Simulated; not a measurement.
# Ni4B4O12, PBE +U: a self-consistent calculation at fixed positions

Program: an electronic-structure code (development build), plane waves with its own PAW datasets. The cell is a known structure type with other elements put in, at an estimated volume. It was generated, and needn't be a real material.

## Input

Lengths are in Å, energies in eV and positions fractional. Keys for the starting density, mixing and convergence are left out.

```yaml
crystal:
  lattice:
    - [4.35521828, 7.54344876, 0.0]
    - [-2.17760914, 3.77172438, 0.0]
    - [0.0, -2.51448292, 4.50742449]
  atoms:
    - { symbol: Ni, position: [0.0, 0.0, 0.0] }
    - { symbol: Ni, position: [0.5, 0.0, 0.0] }
    - { symbol: Ni, position: [0.25, 0.5, 0.5] }
    - { symbol: Ni, position: [0.75, 0.5, 0.5] }
    - { symbol: B, position: [0.125, 0.25, 0.75] }
    - { symbol: B, position: [0.625, 0.25, 0.75] }
    - { symbol: B, position: [0.375, 0.75, 0.25] }
    - { symbol: B, position: [0.875, 0.75, 0.25] }
    - { symbol: O, position: [0.276005, 0.25, 0.75] }
    - { symbol: O, position: [0.776005, 0.25, 0.75] }
    - { symbol: O, position: [0.473995, 0.55201, 0.75] }
    - { symbol: O, position: [0.973995, 0.55201, 0.75] }
    - { symbol: O, position: [0.125, 0.94799, 0.75] }
    - { symbol: O, position: [0.625, 0.94799, 0.75] }
    - { symbol: O, position: [0.223995, 0.75, 0.25] }
    - { symbol: O, position: [0.723995, 0.75, 0.25] }
    - { symbol: O, position: [0.026005, 0.44799, 0.25] }
    - { symbol: O, position: [0.526005, 0.44799, 0.25] }
    - { symbol: O, position: [0.375, 0.05201, 0.25] }
    - { symbol: O, position: [0.875, 0.05201, 0.25] }
kpoints:
  mp_grid: { grid: [3, 5, 4], shift: [0.5, 0.0, 0.0] }
magnetization:
  spin_polarized: true
scf:
  occupations: { method: fermi_dirac, width: 0.0177 }
hamiltonian:
  pseudopotentials: { kind: paw }
  xc: pbe
  hubbard:
    projectors: all-electron-ortho-atomic
    sites: [{ species: Ni, l: d, u_eff: 4.95 }]
basis:
  ecutwfc: 420
```

## Result

- Free energy: -30781.5529 eV per cell, -1539.0776 eV per atom (its zero depends on the PAW datasets)
- Energy extrapolated to zero smearing: -30781.5512 eV per cell
- Valence electrons: 156
- k-points at the start of the run: 31
- Spin: collinear
- Total spin moment of the cell: about 4.0 μB

Electrons near each atom are the smooth valence density's integral over a sphere (radii in Å: Ni 1.38, B 1.15, O 0.95). The spheres may overlap, only waves up to 11 Å⁻¹ are summed, and the values aren't ionic charges. The spin moments are the program's own, from other spheres that don't overlap.

| Atom | Electrons | Spin moment, μB |
|---|---|---|
| Ni 1 | 18.80 | 1.16 |
| Ni 2 | 18.80 | 1.16 |
| Ni 3 | 18.80 | 1.16 |
| Ni 4 | 18.80 | 1.16 |
| B 5 | 6.23 | 0.01 |
| B 6 | 6.23 | 0.01 |
| B 7 | 6.23 | 0.01 |
| B 8 | 6.23 | 0.01 |
| O 9 | 5.98 | -0.05 |
| O 10 | 5.98 | -0.05 |
| O 11 | 5.98 | -0.04 |
| O 12 | 5.98 | -0.04 |
| O 13 | 5.98 | -0.05 |
| O 14 | 5.98 | -0.05 |
| O 15 | 5.98 | -0.05 |
| O 16 | 5.98 | -0.05 |
| O 17 | 5.98 | -0.04 |
| O 18 | 5.98 | -0.04 |
| O 19 | 5.98 | -0.05 |
| O 20 | 5.98 | -0.05 |

Long-wave Fourier components of the smooth valence density, as its integral over the cell times exp(-iG·r), in electrons:

| h k l | d, Å | Re | Im |
|---|---|---|---|
| 2 0 -1 | 3.294 | 43.5 | 0.00 |
| 0 1 -1 | 3.294 | 43.5 | 0.00 |
| 2 1 0 | 3.294 | 43.5 | 0.00 |
| 2 0 1 | 2.517 | 58.1 | 0.00 |
| 0 1 1 | 2.517 | 58.1 | 0.00 |
| 2 1 -2 | 2.517 | 58.1 | 0.00 |
| 0 0 2 | 2.254 | 0.21 | 0.00 |
| 2 -1 0 | 2.178 | 27.5 | 0.00 |
| 4 1 -1 | 2.178 | 27.5 | 0.00 |
| 2 2 -1 | 2.178 | 27.5 | 0.00 |
| 2 -1 1 | 1.961 | 29.8 | 0.00 |
| 2 -1 -1 | 1.961 | -29.8 | 0.00 |
| 4 1 -2 | 1.961 | 29.8 | 0.00 |
| 4 1 0 | 1.961 | -29.8 | 0.00 |

This state isn't known to be the ground state.
